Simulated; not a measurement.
# In2Ag2, PBE: a self-consistent calculation at fixed positions

Program: an electronic-structure code (development build), plane waves with its own PAW datasets. The cell is a known structure type with other elements put in, at an estimated volume. It was generated, and needn't be a real material.

## Input

Lengths are in Å, energies in eV and positions fractional. Keys for the starting density, mixing and convergence are left out.

```yaml
crystal:
  lattice:
    - [3.304481, 0.0, 0.0]
    - [-1.65224, 2.861779, 0.0]
    - [-1.65224, 0.953926, 9.952302]
  atoms:
    - { symbol: In, position: [0.37457, 0.62543, 0.12371] }
    - { symbol: In, position: [0.62543, 0.37457, 0.87629] }
    - { symbol: Ag, position: [0.8782, 0.1218, 0.6346] }
    - { symbol: Ag, position: [0.1218, 0.8782, 0.3654] }
kpoints:
  mp_grid: { grid: [6, 6, 2], shift: [0.5, 0.5, 0.0] }
magnetization:
  spin_polarized: false
scf:
  occupations: { method: fermi_dirac }
  lower_state_search: "off"
hamiltonian:
  pseudopotentials: { kind: paw }
  xc: pbe
basis:
  ecutwfc: 420
```

## Result

- Free energy: -26376.3116 eV per cell, -6594.0779 eV per atom (its zero depends on the PAW datasets)
- Energy extrapolated to zero smearing: -26376.2880 eV per cell
- Valence electrons: 64
- k-points at the start of the run: 24
- Spin: not polarised

Electrons near each atom are the smooth valence density's integral over a sphere (radii in Å: In 1.40, Ag 1.40). The spheres may overlap, only waves up to 11 Å⁻¹ are summed, and the values aren't ionic charges.

| Atom | Electrons |
|---|---|
| In 1 | 11.43 |
| In 2 | 11.43 |
| Ag 3 | 17.86 |
| Ag 4 | 17.86 |

Long-wave Fourier components of the smooth valence density, as its integral over the cell times exp(-iG·r), in electrons:

| h k l | d, Å | Re | Im |
|---|---|---|---|
| 0 0 1 | 9.952 | -6.75 | 0.00 |
| 0 0 2 | 4.976 | -3.56 | 0.00 |
| 0 0 3 | 3.317 | 11.0 | 0.00 |
| 0 1 0 | 2.849 | 7.36 | 0.00 |
| 1 0 0 | 2.849 | 7.36 | 0.00 |
| 1 -1 -1 | 2.849 | 7.37 | 0.00 |
| 1 0 -1 | 2.811 | 0.92 | 0.00 |
| 1 -1 0 | 2.811 | 0.90 | 0.00 |
| 0 1 1 | 2.811 | 0.92 | 0.00 |
| 0 1 -1 | 2.672 | -36.4 | 0.00 |
| 1 0 1 | 2.672 | -36.4 | 0.00 |
| 1 -1 -2 | 2.672 | -36.4 | 0.00 |
| 0 1 2 | 2.581 | -8.24 | 0.00 |
| 1 0 -2 | 2.581 | -8.24 | 0.00 |

This state isn't known to be the ground state.
